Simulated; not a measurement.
# GaV4Al8, r2SCAN: a self-consistent calculation at fixed positions

Program: an electronic-structure code (development build), plane waves with its own PAW datasets. The cell is a known structure type with other elements put in, at an estimated volume. It was generated, and needn't be a real material.

## Input

Lengths are in Å, energies in eV and positions fractional. Keys for the starting density, mixing and convergence are left out.

```yaml
crystal:
  lattice:
    - [3.152882, 5.460946, 0.0]
    - [-3.152882, 5.460946, 0.0]
    - [0.0, -3.640631, 5.188181]
  atoms:
    - { symbol: Ga, position: [0.0, 0.0, 0.0] }
    - { symbol: V, position: [0.3944, 0.3944, 0.6003] }
    - { symbol: V, position: [0.8115, 0.3944, 0.6003] }
    - { symbol: V, position: [0.3944, 0.8115, 0.6003] }
    - { symbol: Al, position: [0.1384, 0.1384, 0.4152] }
    - { symbol: Al, position: [0.1344, 0.1344, 0.8551] }
    - { symbol: Al, position: [0.5863, 0.1344, 0.8551] }
    - { symbol: Al, position: [0.1344, 0.5863, 0.8551] }
    - { symbol: V, position: [0.3903, 0.3903, 0.1709] }
    - { symbol: Al, position: [0.6245, 0.6245, 0.3677] }
    - { symbol: Al, position: [0.1187, 0.6245, 0.3677] }
    - { symbol: Al, position: [0.6245, 0.1187, 0.3677] }
    - { symbol: Al, position: [0.6285, 0.6285, 0.8855] }
kpoints:
  mp_grid: { grid: [4, 4, 4], shift: [0.0, 0.0, 0.0] }
magnetization:
  spin_polarized: false
scf:
  occupations: { method: fermi_dirac, width: 0.0129 }
  lower_state_search: "off"
hamiltonian:
  pseudopotentials: { kind: paw }
  xc: r2scan
basis:
  ecutwfc: 500
```

## Result

- Free energy: -19756.9567 eV per cell, -1519.7659 eV per atom (its zero depends on the PAW datasets)
- Energy extrapolated to zero smearing: -19756.9533 eV per cell
- Valence electrons: 89
- k-points at the start of the run: 13
- Spin: not polarised

Electrons near each atom are the smooth valence density's integral over a sphere (radii in Å: Ga 1.40, V 1.40, Al 1.40). The spheres may overlap, only waves up to 11 Å⁻¹ are summed, and the values aren't ionic charges.

| Atom | Electrons |
|---|---|
| Ga 1 | 12.80 |
| V 2 | 13.44 |
| V 3 | 13.44 |
| V 4 | 13.44 |
| Al 5 | 2.84 |
| Al 6 | 2.84 |
| Al 7 | 2.84 |
| Al 8 | 2.84 |
| V 9 | 13.40 |
| Al 10 | 3.12 |
| Al 11 | 3.12 |
| Al 12 | 3.12 |
| Al 13 | 2.99 |

Long-wave Fourier components of the smooth valence density, as its integral over the cell times exp(-iG·r), in electrons:

| h k l | d, Å | Re | Im |
|---|---|---|---|
| 0 0 1 | 5.188 | -11.0 | 10.4 |
| 0 1 0 | 5.153 | -11.2 | -11.0 |
| 1 0 0 | 5.153 | -11.2 | -11.0 |
| 1 1 -1 | 5.153 | -11.2 | 11.0 |
| 1 1 0 | 4.470 | 20.2 | 0.29 |
| 0 1 -1 | 4.470 | 20.2 | -0.29 |
| 1 0 -1 | 4.470 | 20.2 | -0.29 |
| 1 1 -2 | 3.169 | 11.4 | 0.61 |
| 0 1 1 | 3.169 | 11.4 | -0.61 |
| 1 0 1 | 3.169 | 11.4 | -0.61 |
| 1 2 -1 | 3.153 | 11.8 | 0.00 |
| 1 -1 0 | 3.153 | 11.8 | 0.00 |
| 2 1 -1 | 3.153 | 11.8 | 0.00 |
| 0 1 -2 | 2.704 | 15.3 | -11.9 |

This state isn't known to be the ground state.
